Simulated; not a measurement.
# Cd4Bi4Sr4, a composed functional: a self-consistent calculation at fixed positions

Program: an electronic-structure code (development build), plane waves with its own PAW datasets. The cell is a known structure type with other elements put in, at an estimated volume. It was generated, and needn't be a real material.

## Input

Lengths are in Å, energies in eV and positions fractional. Keys for the starting density, mixing and convergence are left out.

```yaml
crystal:
  lattice:
    - [8.001541, 0.0, 0.0]
    - [0.0, 4.774119, 0.0]
    - [0.0, 0.0, 9.308997]
  atoms:
    - { symbol: Cd, position: [0.1453, 0.25, 0.062] }
    - { symbol: Cd, position: [0.3547, 0.75, 0.562] }
    - { symbol: Cd, position: [0.6453, 0.25, 0.438] }
    - { symbol: Cd, position: [0.8547, 0.75, 0.938] }
    - { symbol: Bi, position: [0.26111, 0.25, 0.37497] }
    - { symbol: Bi, position: [0.23889, 0.75, 0.87497] }
    - { symbol: Bi, position: [0.76111, 0.25, 0.12503] }
    - { symbol: Bi, position: [0.73889, 0.75, 0.62503] }
    - { symbol: Sr, position: [0.03654, 0.25, 0.68344] }
    - { symbol: Sr, position: [0.46346, 0.75, 0.18344] }
    - { symbol: Sr, position: [0.53654, 0.25, 0.81656] }
    - { symbol: Sr, position: [0.96346, 0.75, 0.31656] }
kpoints:
  mp_grid: { grid: [3, 4, 2], shift: [0.0, 0.0, 0.5] }
magnetization:
  spin_polarized: false
scf:
  occupations: { method: cold, width: 0.0201 }
  lower_state_search: "off"
hamiltonian:
  pseudopotentials: { kind: paw }
  xc: { exchange: b88, correlation: pbe }
basis:
  ecutwfc: 420
```

## Result

- Free energy: -97093.1726 eV per cell, -8091.0977 eV per atom (its zero depends on the PAW datasets)
- Energy extrapolated to zero smearing: -97093.1723 eV per cell
- Valence electrons: 180
- k-points at the start of the run: 6
- Spin: not polarised

Electrons near each atom are the smooth valence density's integral over a sphere (radii in Å: Cd 1.40, Bi 1.40, Sr 1.40). The spheres may overlap, only waves up to 11 Å⁻¹ are summed, and the values aren't ionic charges.

| Atom | Electrons |
|---|---|
| Cd 1 | 18.75 |
| Cd 2 | 18.75 |
| Cd 3 | 18.75 |
| Cd 4 | 18.75 |
| Bi 5 | 13.00 |
| Bi 6 | 13.00 |
| Bi 7 | 13.00 |
| Bi 8 | 13.00 |
| Sr 9 | 8.05 |
| Sr 10 | 8.05 |
| Sr 11 | 8.05 |
| Sr 12 | 8.05 |

Long-wave Fourier components of the smooth valence density, as its integral over the cell times exp(-iG·r), in electrons:

| h k l | d, Å | Re | Im |
|---|---|---|---|
| 1 0 1 | 6.068 | 30.6 | 0.00 |
| 1 0 -1 | 6.068 | 30.6 | 0.00 |
| 0 0 2 | 4.654 | 29.1 | 0.00 |
| 0 1 1 | 4.248 | -31.4 | 0.00 |
| 0 1 -1 | 4.248 | 31.4 | 0.00 |
| 1 0 2 | 4.023 | 1.72 | 0.00 |
| 1 0 -2 | 4.023 | -1.72 | 0.00 |
| 2 0 0 | 4.001 | -34.8 | 0.00 |
| 1 1 1 | 3.752 | -15.1 | 0.00 |
| 1 1 -1 | 3.752 | -15.1 | 0.00 |
| 1 -1 1 | 3.752 | 15.1 | 0.00 |
| 1 -1 -1 | 3.752 | 15.1 | 0.00 |
| 2 0 1 | 3.676 | -9.29 | 0.00 |
| 2 0 -1 | 3.676 | 9.29 | 0.00 |

This state isn't known to be the ground state.
